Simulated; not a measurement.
# Ca2Si4O10, PBE: a self-consistent calculation at fixed positions

Program: an electronic-structure code (development build), plane waves with its own PAW datasets. The cell is disordered. It was generated, and needn't be a real material.

## Input

Lengths are in Å, energies in eV and positions fractional. Keys for the starting density, mixing and convergence are left out.

```yaml
crystal:
  lattice:
    - [5.43227, -0.091376, -0.044338]
    - [0.312894, 5.595447, 0.305525]
    - [0.376625, 0.691436, 5.540503]
  atoms:
    - { symbol: Ca, position: [0.969295, 0.617691, 0.696313] }
    - { symbol: Ca, position: [0.485614, 0.366571, 0.577973] }
    - { symbol: Si, position: [0.244789, 0.968021, 0.846215] }
    - { symbol: Si, position: [0.007969, 0.486588, 0.214634] }
    - { symbol: Si, position: [0.813699, 0.047829, 0.836092] }
    - { symbol: Si, position: [0.764747, 0.146103, 0.242294] }
    - { symbol: O, position: [0.267122, 0.923774, 0.484742] }
    - { symbol: O, position: [0.053771, 0.236602, 0.990571] }
    - { symbol: O, position: [0.526817, 0.819736, 0.651968] }
    - { symbol: O, position: [0.536046, 0.859231, 0.316286] }
    - { symbol: O, position: [0.754854, 0.75993, 0.112128] }
    - { symbol: O, position: [0.384635, 0.148005, 0.249513] }
    - { symbol: O, position: [0.005515, 0.857791, 0.250558] }
    - { symbol: O, position: [0.056357, 0.171419, 0.463465] }
    - { symbol: O, position: [0.279015, 0.692838, 0.297857] }
    - { symbol: O, position: [0.333908, 0.591179, 0.955144] }
kpoints:
  mp_grid: { grid: [4, 3, 4], shift: [0.5, 0.0, 0.5] }
magnetization:
  spin_polarized: false
scf:
  occupations: { method: fermi_dirac }
  lower_state_search: "off"
hamiltonian:
  pseudopotentials: { kind: paw }
  xc: pbe
basis:
  ecutwfc: 420
```

## Result

- Free energy: -11820.0292 eV per cell, -738.7518 eV per atom (its zero depends on the PAW datasets)
- Energy extrapolated to zero smearing: -11819.8897 eV per cell
- Valence electrons: 96
- k-points at the start of the run: 24
- Spin: not polarised

Electrons near each atom are the smooth valence density's integral over a sphere (radii in Å: Ca 1.40, Si 1.40, O 0.95). The spheres may overlap, only waves up to 11 Å⁻¹ are summed, and the values aren't ionic charges.

| Atom | Electrons |
|---|---|
| Ca 1 | 8.65 |
| Ca 2 | 8.61 |
| Si 3 | 3.55 |
| Si 4 | 3.77 |
| Si 5 | 3.65 |
| Si 6 | 3.89 |
| O 7 | 5.58 |
| O 8 | 5.70 |
| O 9 | 5.54 |
| O 10 | 5.54 |
| O 11 | 5.57 |
| O 12 | 5.52 |
| O 13 | 5.61 |
| O 14 | 5.59 |
| O 15 | 5.58 |
| O 16 | 5.49 |

Long-wave Fourier components of the smooth valence density, as its integral over the cell times exp(-iG·r), in electrons:

| h k l | d, Å | Re | Im |
|---|---|---|---|
| 0 1 0 | 5.518 | 6.91 | 11.5 |
| 0 0 1 | 5.497 | -8.79 | -9.32 |
| 1 0 0 | 5.422 | 0.58 | -12.3 |
| 0 1 1 | 4.298 | -2.20 | -10.4 |
| 1 0 1 | 3.963 | 4.54 | 5.34 |
| 1 1 0 | 3.924 | -2.94 | -3.37 |
| 1 -1 0 | 3.813 | 1.35 | 3.17 |
| 1 0 -1 | 3.765 | 11.0 | 4.47 |
| 0 1 -1 | 3.586 | -7.58 | 11.3 |
| 1 1 1 | 3.475 | -2.74 | 4.23 |
| 1 -1 -1 | 3.270 | 3.55 | 11.1 |
| 1 -1 1 | 3.012 | 3.89 | 7.76 |
| 1 1 -1 | 2.971 | -1.93 | 4.12 |
| 0 2 0 | 2.759 | -13.5 | -0.58 |

This state isn't known to be the ground state.
